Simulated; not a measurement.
# VSe6Ag3P2In4, PBE: a self-consistent calculation at fixed positions

Program: an electronic-structure code (development build), plane waves with its own PAW datasets. The cell is a stack of two films. It was generated, and needn't be a real material.

## Input

Lengths are in Å, energies in eV and positions fractional. Keys for the starting density, mixing and convergence are left out.

```yaml
crystal:
  lattice:
    - [6.993112, 0.008953, -0.025594]
    - [-1.616512, -5.955394, 0.083629]
    - [-0.036799, -0.131285, 9.770126]
  atoms:
    - { symbol: V, position: [0.395893, 0.903815, 0.195638] }
    - { symbol: Se, position: [0.206774, 0.149332, 0.077069] }
    - { symbol: Se, position: [0.692887, 0.174568, 0.124264] }
    - { symbol: Ag, position: [0.265112, 0.348875, 0.406668] }
    - { symbol: Se, position: [0.086594, 0.657161, 0.291218] }
    - { symbol: Se, position: [0.578202, 0.65216, 0.294292] }
    - { symbol: P, position: [0.038228, 0.771829, 0.539277] }
    - { symbol: P, position: [0.627348, 0.467052, 0.069609] }
    - { symbol: Se, position: [0.472617, 0.05325, 0.500527] }
    - { symbol: Se, position: [0.947594, 0.07513, 0.527125] }
    - { symbol: Ag, position: [0.133295, 0.385326, 0.891242] }
    - { symbol: Ag, position: [0.333801, 0.182798, 0.719492] }
    - { symbol: In, position: [0.181795, 0.642979, 0.68987] }
    - { symbol: In, position: [0.685078, 0.538476, 0.86285] }
    - { symbol: In, position: [0.284105, 0.909994, 0.92564] }
    - { symbol: In, position: [0.804253, 0.032746, 0.750243] }
kpoints:
  mp_grid: { grid: [3, 3, 2], shift: [0.5, 0.0, 0.0] }
magnetization:
  spin_polarized: false
scf:
  occupations: { method: fermi_dirac }
  lower_state_search: "off"
hamiltonian:
  pseudopotentials: { kind: paw }
  xc: pbe
basis:
  ecutwfc: 420
```

## Result

- Free energy: -82393.3038 eV per cell, -5149.5815 eV per atom (its zero depends on the PAW datasets)
- Energy extrapolated to zero smearing: -82393.1255 eV per cell
- Valence electrons: 228
- k-points at the start of the run: 10
- Spin: not polarised

Electrons near each atom are the smooth valence density's integral over a sphere (radii in Å: V 1.40, Se 1.40, Ag 1.40, P 1.39, In 1.40). The spheres may overlap, only waves up to 11 Å⁻¹ are summed, and the values aren't ionic charges.

| Atom | Electrons |
|---|---|
| V 1 | 12.18 |
| Se 2 | 15.27 |
| Se 3 | 15.32 |
| Ag 4 | 17.95 |
| Se 5 | 14.90 |
| Se 6 | 14.92 |
| P 7 | 5.07 |
| P 8 | 5.16 |
| Se 9 | 14.86 |
| Se 10 | 15.28 |
| Ag 11 | 18.19 |
| Ag 12 | 18.11 |
| In 13 | 11.92 |
| In 14 | 11.69 |
| In 15 | 11.73 |
| In 16 | 11.46 |

Long-wave Fourier components of the smooth valence density, as its integral over the cell times exp(-iG·r), in electrons:

| h k l | d, Å | Re | Im |
|---|---|---|---|
| 0 0 1 | 9.767 | -0.44 | 0.18 |
| 1 0 0 | 6.747 | -7.54 | -49.4 |
| 0 1 0 | 5.952 | 18.1 | -27.8 |
| 1 0 -1 | 5.552 | -8.17 | -13.7 |
| 1 0 1 | 5.551 | 2.82 | 21.5 |
| 1 -1 0 | 5.192 | 0.82 | 1.44 |
| 0 1 1 | 5.143 | 9.06 | -0.17 |
| 0 1 -1 | 5.024 | -26.9 | -13.1 |
| 0 0 2 | 4.884 | -10.9 | 9.47 |
| 1 -1 -1 | 4.630 | -10.4 | -19.4 |
| 1 -1 1 | 4.541 | -8.77 | -0.56 |
| 1 1 0 | 3.974 | -25.0 | 2.81 |
| 1 0 -2 | 3.956 | -3.72 | -10.0 |
| 1 0 2 | 3.956 | 22.9 | 1.30 |

This state isn't known to be the ground state.
